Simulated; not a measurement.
# Tl12Yb4, PBE: a self-consistent calculation at fixed positions

Program: an electronic-structure code (development build), plane waves with its own PAW datasets. The cell is strained, with displaced atoms. It was generated, and needn't be a real material.

## Input

Lengths are in Å, energies in eV and positions fractional. Keys for the starting density, mixing and convergence are left out.

```yaml
crystal:
  lattice:
    - [9.097675, 4.575596, -0.060403]
    - [0.013639, 9.123915, -0.118306]
    - [-0.000625, -0.059153, 4.685961]
  atoms:
    - { symbol: Tl, position: [0.999624, 0.265358, 0.529615] }
    - { symbol: Tl, position: [0.00081, 0.771634, 0.523406] }
    - { symbol: Tl, position: [0.496522, 0.00669, 0.527843] }
    - { symbol: Tl, position: [0.510009, 0.487463, 0.506205] }
    - { symbol: Tl, position: [0.266113, 0.363955, 0.529918] }
    - { symbol: Tl, position: [0.23194, 0.899381, 0.52081] }
    - { symbol: Tl, position: [0.752936, 0.125967, 0.486418] }
    - { symbol: Tl, position: [0.747735, 0.604794, 0.489614] }
    - { symbol: Tl, position: [0.247535, 0.125168, 0.006545] }
    - { symbol: Tl, position: [0.25862, 0.613573, 0.995419] }
    - { symbol: Tl, position: [0.76361, 0.380527, 0.024419] }
    - { symbol: Tl, position: [0.775033, 0.847052, 0.0205] }
    - { symbol: Yb, position: [0.004161, 0.009219, 0.997389] }
    - { symbol: Yb, position: [0.982558, 0.5026, 0.957379] }
    - { symbol: Yb, position: [0.49587, 0.25607, 0.017826] }
    - { symbol: Yb, position: [0.523316, 0.730173, 0.029443] }
kpoints:
  mp_grid: { grid: [2, 3, 4], shift: [0.5, 0.0, 0.5] }
magnetization:
  spin_polarized: false
scf:
  occupations: { method: fermi_dirac }
  lower_state_search: "off"
hamiltonian:
  pseudopotentials: { kind: paw }
  xc: pbe
basis:
  ecutwfc: 420
```

## Result

- Free energy: -192510.2684 eV per cell, -12031.8918 eV per atom (its zero depends on the PAW datasets)
- Energy extrapolated to zero smearing: -192510.0180 eV per cell
- Valence electrons: 252
- k-points at the start of the run: 12
- Spin: not polarised

Electrons near each atom are the smooth valence density's integral over a sphere (radii in Å: Tl 1.40, Yb 1.40). The spheres may overlap, only waves up to 11 Å⁻¹ are summed, and the values aren't ionic charges.

| Atom | Electrons |
|---|---|
| Tl 1 | 11.46 |
| Tl 2 | 11.39 |
| Tl 3 | 11.37 |
| Tl 4 | 11.41 |
| Tl 5 | 11.41 |
| Tl 6 | 11.39 |
| Tl 7 | 11.39 |
| Tl 8 | 11.48 |
| Tl 9 | 11.40 |
| Tl 10 | 11.37 |
| Tl 11 | 11.48 |
| Tl 12 | 11.40 |
| Yb 13 | 22.12 |
| Yb 14 | 22.17 |
| Yb 15 | 22.10 |
| Yb 16 | 22.08 |

Long-wave Fourier components of the smooth valence density, as its integral over the cell times exp(-iG·r), in electrons:

| h k l | d, Å | Re | Im |
|---|---|---|---|
| 1 0 0 | 9.091 | 2.77 | 5.06 |
| 1 1 0 | 8.163 | 0.49 | -6.05 |
| 0 1 0 | 8.143 | -4.93 | -4.67 |
| 2 1 0 | 5.055 | 7.28 | -7.35 |
| 1 -1 0 | 5.041 | 12.4 | -9.70 |
| 0 0 1 | 4.685 | 40.4 | 3.81 |
| 1 2 0 | 4.561 | 40.9 | 3.31 |
| 2 0 0 | 4.545 | 40.5 | 2.94 |
| 1 0 -1 | 4.165 | -4.96 | -8.93 |
| 1 0 1 | 4.164 | 8.26 | 14.7 |
| 1 1 -1 | 4.104 | -0.51 | 2.88 |
| 0 1 -1 | 4.101 | -6.83 | 6.31 |
| 2 2 0 | 4.082 | -5.78 | 5.74 |
| 0 2 0 | 4.072 | 3.29 | -2.01 |

This state isn't known to be the ground state.
